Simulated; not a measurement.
# IrY, r2SCAN0: a self-consistent calculation at fixed positions

Program: an electronic-structure code (development build), plane waves with its own PAW datasets. The cell is a known structure type with other elements put in, at an estimated volume. It was generated, and needn't be a real material.

## Input

Lengths are in Å, energies in eV and positions fractional. Keys for the starting density, mixing and convergence are left out.

```yaml
crystal:
  lattice:
    - [3.43960187, 0.0, 0.0]
    - [0.0, 3.43960187, 0.0]
    - [0.0, 0.0, 3.43960187]
  atoms:
    - { symbol: Ir, position: [0.5, 0.5, 0.5], spin: 1.0 }
    - { symbol: "Y", position: [0.0, 0.0, 0.0] }
kpoints:
  mp_grid: { grid: [3, 3, 3], shift: [0, 0, 0] }
magnetization:
  spin_polarized: true
scf:
  occupations: { method: fermi_dirac, width: 0.0288 }
hamiltonian:
  pseudopotentials: { kind: paw }
  xc: r2scan0
basis:
  ecutwfc: 500
```

## Result

The hybrid ran on the mesh above. Its free energy and density were then corrected to a 5×5×5 mesh, by adding the change that an r2SCAN run showed between the two meshes.

- Free energy: -15806.3347 eV per cell, -7903.1673 eV per atom (its zero depends on the PAW datasets)
- Valence electrons: 28
- k-points at the start of the run: 4
- Spin: collinear, with every site's spin moment under 0.01 μB

Electrons near each atom are the smooth valence density's integral over a sphere (radii in Å: Ir 1.40, Y 1.40). The spheres may overlap, only waves up to 11 Å⁻¹ are summed, and the values aren't ionic charges.

| Atom | Electrons |
|---|---|
| Ir 1 | 15.97 |
| Y 2 | 8.92 |

Long-wave Fourier components of the smooth valence density, as its integral over the cell times exp(-iG·r), in electrons:

| h k l | d, Å | Re | Im |
|---|---|---|---|
| 0 0 1 | 3.440 | -5.29 | 0.00 |
| 0 1 0 | 3.440 | -5.29 | 0.00 |
| 1 0 0 | 3.440 | -5.29 | 0.00 |
| 0 1 1 | 2.432 | 11.7 | 0.00 |
| 0 1 -1 | 2.432 | 11.7 | 0.00 |
| 1 0 1 | 2.432 | 11.7 | 0.00 |
| 1 0 -1 | 2.432 | 11.7 | 0.00 |
| 1 1 0 | 2.432 | 11.7 | 0.00 |
| 1 -1 0 | 2.432 | 11.7 | 0.00 |
| 1 1 1 | 1.986 | -2.69 | 0.00 |
| 1 1 -1 | 1.986 | -2.69 | 0.00 |
| 1 -1 1 | 1.986 | -2.69 | 0.00 |
| 1 -1 -1 | 1.986 | -2.69 | 0.00 |
| 0 0 2 | 1.720 | 6.06 | 0.00 |

This state isn't known to be the ground state.
